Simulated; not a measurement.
# Mn3ZnN, PBE +U with spin-orbit coupling: a self-consistent calculation at fixed positions

Program: an electronic-structure code (development build), plane waves with its own PAW datasets. The cell is strained, with displaced atoms. It was generated, and needn't be a real material.

## Input

Lengths are in Å, energies in eV and positions fractional. Keys for the starting density, mixing and convergence are left out.

```yaml
crystal:
  lattice:
    - [3.733039, -0.097137, 8.8e-05]
    - [-0.097137, 3.824568, 0.00801]
    - [8.8e-05, 0.00801, 3.870124]
  atoms:
    - { symbol: Mn, position: [0.014554, 0.523785, 0.496896], spin: 4.5, spin_axis: [2.0e-05, 0.00207, 1.0] }
    - { symbol: Mn, position: [0.526125, 0.00214, 0.492355], spin: -4.5, spin_axis: [2.0e-05, 0.00207, 1.0] }
    - { symbol: Mn, position: [0.501796, 0.486976, 0.963006], spin: 4.5, spin_axis: [2.0e-05, 0.00207, 1.0] }
    - { symbol: Zn, position: [0.999736, 0.999199, 0.987705] }
    - { symbol: "N", position: [0.481551, 0.513587, 0.502074] }
kpoints:
  mp_grid: { grid: [5, 5, 5], shift: [0.5, 0.0, 0.5] }
magnetization:
  noncollinear: true
  spin_orbit: true
scf:
  occupations: { method: fermi_dirac }
hamiltonian:
  pseudopotentials: { kind: paw_fr }
  xc: pbe
  hubbard:
    projectors: all-electron-ortho-atomic
    sites: [{ species: Mn, l: d, u_eff: 3.71 }]
basis:
  ecutwfc: 420
```

## Result

- Free energy: -15393.2327 eV per cell, -3078.6465 eV per atom (its zero depends on the PAW datasets)
- Energy extrapolated to zero smearing: -15393.2023 eV per cell
- Valence electrons: 62
- k-points at the start of the run: 125
- Spin: spinor wavefunctions
- Total spin moment of the cell: about (0.6, -0.1, -0.3) μB

Electrons near each atom are the smooth valence density's integral over a sphere (radii in Å: Mn 1.40, Zn 1.40, N 1.02). The spheres may overlap, only waves up to 11 Å⁻¹ are summed, and the values aren't ionic charges. The spin moments are the program's own, under a smooth weight round each atom that overlaps its neighbours', so an atom can show some of a neighbour's spin and they needn't add up to the total.

| Atom | Electrons | Spin moment (x, y, z), μB |
|---|---|---|
| Mn 1 | 15.39 | -0.89, -3.02, 0.58 |
| Mn 2 | 15.15 | 2.86, 0.00, -1.56 |
| Mn 3 | 15.17 | -1.40, 2.94, 0.69 |
| Zn 4 | 11.69 | -0.01, 0.01, 0.01 |
| N 5 | 5.48 | 0.01, -0.08, 0.00 |

Eigenvalues of the Hubbard occupation matrices (spin and orbital together):

- Mn 1 3d: 0.14 0.16 0.20 0.20 0.36 0.80 0.95 0.96 0.97 0.97
- Mn 2 3d: 0.13 0.13 0.15 0.30 0.32 0.83 0.95 0.96 0.97 0.97
- Mn 3 3d: 0.13 0.14 0.17 0.19 0.35 0.84 0.96 0.96 0.97 0.98

Long-wave Fourier components of the smooth valence density, as its integral over the cell times exp(-iG·r), in electrons:

| h k l | d, Å | Re | Im |
|---|---|---|---|
| 0 0 1 | 3.870 | -6.53 | 2.75 |
| 0 1 0 | 3.821 | -5.95 | 1.02 |
| 1 0 0 | 3.729 | -5.91 | 0.53 |
| 1 -1 0 | 2.740 | 1.36 | 0.62 |
| 0 1 1 | 2.725 | 1.70 | -4.31 |
| 0 1 -1 | 2.713 | 1.29 | -0.37 |
| 1 0 1 | 2.686 | 1.48 | -1.60 |
| 1 0 -1 | 2.685 | 1.41 | 1.21 |
| 1 1 0 | 2.603 | 1.67 | 4.76 |
| 1 -1 -1 | 2.239 | 28.9 | -5.12 |
| 1 -1 1 | 2.233 | 29.2 | 0.98 |
| 1 1 1 | 2.163 | 27.9 | 0.12 |
| 1 1 -1 | 2.157 | 27.9 | -5.78 |
| 0 0 2 | 1.935 | 29.1 | 5.15 |

This state isn't known to be the ground state.
